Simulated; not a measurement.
# SnP, a composed functional: a self-consistent calculation at fixed positions

Program: an electronic-structure code (development build), plane waves with its own PAW datasets. The cell is a known structure type with other elements put in, then strained and with its atoms displaced. It was generated, and needn't be a real material.

## Input

Lengths are in Å, energies in eV and positions fractional. Keys for the starting density, mixing and convergence are left out.

```yaml
crystal:
  lattice:
    - [-0.101108, 2.845578, 2.865375]
    - [2.738534, -0.009795, 2.774063]
    - [2.79921, 2.814941, -0.070471]
  atoms:
    - { symbol: Sn, position: [0.057083, 0.0425, 0.064394] }
    - { symbol: P, position: [0.468796, 0.416527, 0.563033] }
kpoints:
  mp_grid: { grid: [3, 3, 3], shift: [0, 0, 0] }
magnetization:
  spin_polarized: false
scf:
  occupations: { method: fermi_dirac, width: 0.0537 }
hamiltonian:
  pseudopotentials: { kind: paw }
  xc: { exchange: pbe, correlation: pbe, exx: { coeff: 0.385 } }
basis:
  ecutwfc: 420
```

## Result

The hybrid ran on the mesh above. Its free energy and density were then corrected to a 5×6×5 mesh, by adding the change that a PBE run showed between the two meshes.

- Free energy: -6785.3110 eV per cell, -3392.6555 eV per atom (its zero depends on the PAW datasets)
- Valence electrons: 19
- k-points at the start of the run: 14
- Spin: not polarised

Electrons near each atom are the smooth valence density's integral over a sphere (radii in Å: Sn 1.40, P 1.39). The spheres may overlap, only waves up to 11 Å⁻¹ are summed, and the values aren't ionic charges.

| Atom | Electrons |
|---|---|
| Sn 1 | 12.28 |
| P 2 | 4.60 |

Long-wave Fourier components of the smooth valence density, as its integral over the cell times exp(-iG·r), in electrons:

| h k l | d, Å | Re | Im |
|---|---|---|---|
| 1 0 0 | 3.361 | 6.10 | -3.54 |
| 0 0 1 | 3.312 | 6.04 | -2.59 |
| 0 1 0 | 3.220 | 6.51 | -3.27 |
| 1 1 1 | 3.204 | 2.54 | -7.94 |
| 1 1 0 | 2.851 | 7.49 | -3.43 |
| 1 0 1 | 2.835 | 7.12 | -5.65 |
| 0 1 1 | 2.816 | 7.55 | -4.59 |
| 1 0 -1 | 2.063 | 5.70 | 0.46 |
| 2 1 1 | 2.017 | 1.17 | -5.08 |
| 1 -1 0 | 2.012 | 5.54 | -0.57 |
| 0 1 -1 | 2.004 | 5.33 | 0.92 |
| 1 1 2 | 1.984 | 0.91 | -5.21 |
| 1 2 1 | 1.949 | 1.45 | -4.76 |
| 2 1 0 | 1.750 | 2.41 | -3.51 |

This state isn't known to be the ground state.
